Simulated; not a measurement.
# Te2O8V2, RPBE: a self-consistent calculation at fixed positions

Program: an electronic-structure code (development build), plane waves with its own PAW datasets. The cell is a known structure type with other elements put in, at an estimated volume. It was generated, and needn't be a real material.

## Input

Lengths are in Å, energies in eV and positions fractional. Keys for the starting density, mixing and convergence are left out.

```yaml
crystal:
  lattice:
    - [2.77172818, 4.23416001, 0.0]
    - [2.77172818, -4.23416001, 0.0]
    - [0.0, 0.0, -7.20743974]
  atoms:
    - { symbol: Te, position: [0.35, 0.65, 0.75] }
    - { symbol: Te, position: [0.65, 0.35, 0.25] }
    - { symbol: O, position: [0.25, 0.75, 0.942] }
    - { symbol: O, position: [0.75, 0.25, 0.442] }
    - { symbol: O, position: [0.75, 0.25, 0.058] }
    - { symbol: O, position: [0.25, 0.75, 0.558] }
    - { symbol: V, position: [0.0, 0.0, 0.0], spin: 2.0 }
    - { symbol: V, position: [0.0, 0.0, 0.5], spin: 2.0 }
    - { symbol: O, position: [0.719, 0.781, 0.75] }
    - { symbol: O, position: [0.281, 0.219, 0.25] }
    - { symbol: O, position: [0.781, 0.719, 0.25] }
    - { symbol: O, position: [0.219, 0.281, 0.75] }
kpoints:
  mp_grid: { grid: [4, 4, 3], shift: [0.5, 0.5, 0.5] }
magnetization:
  spin_polarized: true
scf:
  occupations: { method: cold, width: 0.0237 }
hamiltonian:
  pseudopotentials: { kind: paw }
  xc: rpbe
total_charge: -1
basis:
  ecutwfc: 420
```

## Result

- Free energy: -24340.8843 eV per cell, -2028.4070 eV per atom (its zero depends on the PAW datasets)
- Energy extrapolated to zero smearing: -24340.8842 eV per cell
- Valence electrons: 107
- k-points at the start of the run: 12
- Spin: collinear
- Total spin moment of the cell: about 6.7 μB

Electrons near each atom are the smooth valence density's integral over a sphere (radii in Å: Te 1.40, O 0.95, V 1.40). The spheres may overlap, only waves up to 11 Å⁻¹ are summed, and the values aren't ionic charges. The spin moments are the program's own, from other spheres that don't overlap.

| Atom | Electrons | Spin moment, μB |
|---|---|---|
| Te 1 | 17.54 | 0.01 |
| Te 2 | 17.54 | 0.01 |
| O 3 | 6.03 | 0.02 |
| O 4 | 6.03 | 0.02 |
| O 5 | 6.03 | 0.02 |
| O 6 | 6.03 | 0.02 |
| V 7 | 11.98 | 2.37 |
| V 8 | 11.98 | 2.37 |
| O 9 | 5.91 | 0.01 |
| O 10 | 5.91 | 0.01 |
| O 11 | 5.91 | 0.01 |
| O 12 | 5.91 | 0.01 |

Long-wave Fourier components of the smooth valence density, as its integral over the cell times exp(-iG·r), in electrons:

| h k l | d, Å | Re | Im |
|---|---|---|---|
| 0 1 0 | 4.638 | 6.71 | 0.00 |
| 1 0 0 | 4.638 | 6.71 | 0.00 |
| 1 -1 0 | 4.234 | 11.3 | 0.00 |
| 0 1 1 | 3.900 | -25.1 | 0.00 |
| 0 1 -1 | 3.900 | 25.1 | 0.00 |
| 1 0 1 | 3.900 | 25.1 | 0.00 |
| 1 0 -1 | 3.900 | -25.1 | 0.00 |
| 1 -1 1 | 3.651 | -27.6 | 0.00 |
| 1 -1 -1 | 3.651 | 27.6 | 0.00 |
| 0 0 2 | 3.604 | -7.13 | 0.00 |
| 0 1 2 | 2.846 | 26.6 | 0.00 |
| 0 1 -2 | 2.846 | 26.6 | 0.00 |
| 1 0 2 | 2.846 | 26.6 | 0.00 |
| 1 0 -2 | 2.846 | 26.6 | 0.00 |

This state isn't known to be the ground state.
